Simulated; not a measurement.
# SnSrLi2Se4, a composed functional: a self-consistent calculation at fixed positions

Program: an electronic-structure code (development build), plane waves with its own PAW datasets. The cell is disordered. It was generated, and needn't be a real material.

## Input

Lengths are in Å, energies in eV and positions fractional. Keys for the starting density, mixing and convergence are left out.

```yaml
crystal:
  lattice:
    - [6.687697, -1.135434, -0.289792]
    - [-0.700434, 6.18867, 0.405659]
    - [-0.931818, 0.720871, 5.315098]
  atoms:
    - { symbol: Sn, position: [0.804674, 0.077653, 0.592015] }
    - { symbol: Sr, position: [0.190107, 0.997791, 0.249213] }
    - { symbol: Li, position: [0.189754, 0.444991, 0.526191] }
    - { symbol: Li, position: [0.614104, 0.907998, 0.058351] }
    - { symbol: Se, position: [0.042144, 0.71342, 0.772428] }
    - { symbol: Se, position: [0.626668, 0.600697, 0.525659] }
    - { symbol: Se, position: [0.873487, 0.342554, 0.095972] }
    - { symbol: Se, position: [0.488674, 0.451876, 0.990076] }
kpoints:
  mp_grid: { grid: [3, 3, 4], shift: [0.0, 0.5, 0.5] }
magnetization:
  spin_polarized: false
scf:
  occupations: { method: fermi_dirac }
  lower_state_search: "off"
hamiltonian:
  pseudopotentials: { kind: paw }
  xc: { exchange: r2scan, correlation: pbe }
basis:
  ecutwfc: 500
```

## Result

- Free energy: -31917.1144 eV per cell, -3989.6393 eV per atom (its zero depends on the PAW datasets)
- Energy extrapolated to zero smearing: -31917.0428 eV per cell
- Valence electrons: 94
- k-points at the start of the run: 18
- Spin: not polarised

Electrons near each atom are the smooth valence density's integral over a sphere (radii in Å: Sn 1.40, Sr 1.40, Li 1.40, Se 1.40). The spheres may overlap, only waves up to 11 Å⁻¹ are summed, and the values aren't ionic charges.

| Atom | Electrons |
|---|---|
| Sn 1 | 12.05 |
| Sr 2 | 7.95 |
| Li 3 | 2.46 |
| Li 4 | 2.44 |
| Se 5 | 14.95 |
| Se 6 | 14.85 |
| Se 7 | 14.92 |
| Se 8 | 14.86 |

Long-wave Fourier components of the smooth valence density, as its integral over the cell times exp(-iG·r), in electrons:

| h k l | d, Å | Re | Im |
|---|---|---|---|
| 1 0 0 | 6.408 | 5.59 | 19.2 |
| 0 1 0 | 5.916 | -18.6 | 1.25 |
| 0 0 1 | 5.227 | 4.06 | 7.56 |
| 1 -1 0 | 4.989 | 7.15 | -5.75 |
| 1 0 -1 | 4.474 | 3.28 | -13.4 |
| 0 1 1 | 4.270 | -28.9 | -16.4 |
| 1 -1 -1 | 4.246 | -12.9 | -10.2 |
| 1 1 0 | 3.903 | 22.9 | -4.53 |
| 1 0 1 | 3.728 | -2.27 | -2.35 |
| 0 1 -1 | 3.640 | 4.28 | -9.14 |
| 2 0 0 | 3.204 | 9.29 | -5.32 |
| 1 -1 1 | 3.193 | -6.52 | -6.44 |
| 2 -1 0 | 3.154 | -45.6 | -6.24 |
| 1 1 -1 | 3.138 | 28.8 | -0.34 |

This state isn't known to be the ground state.
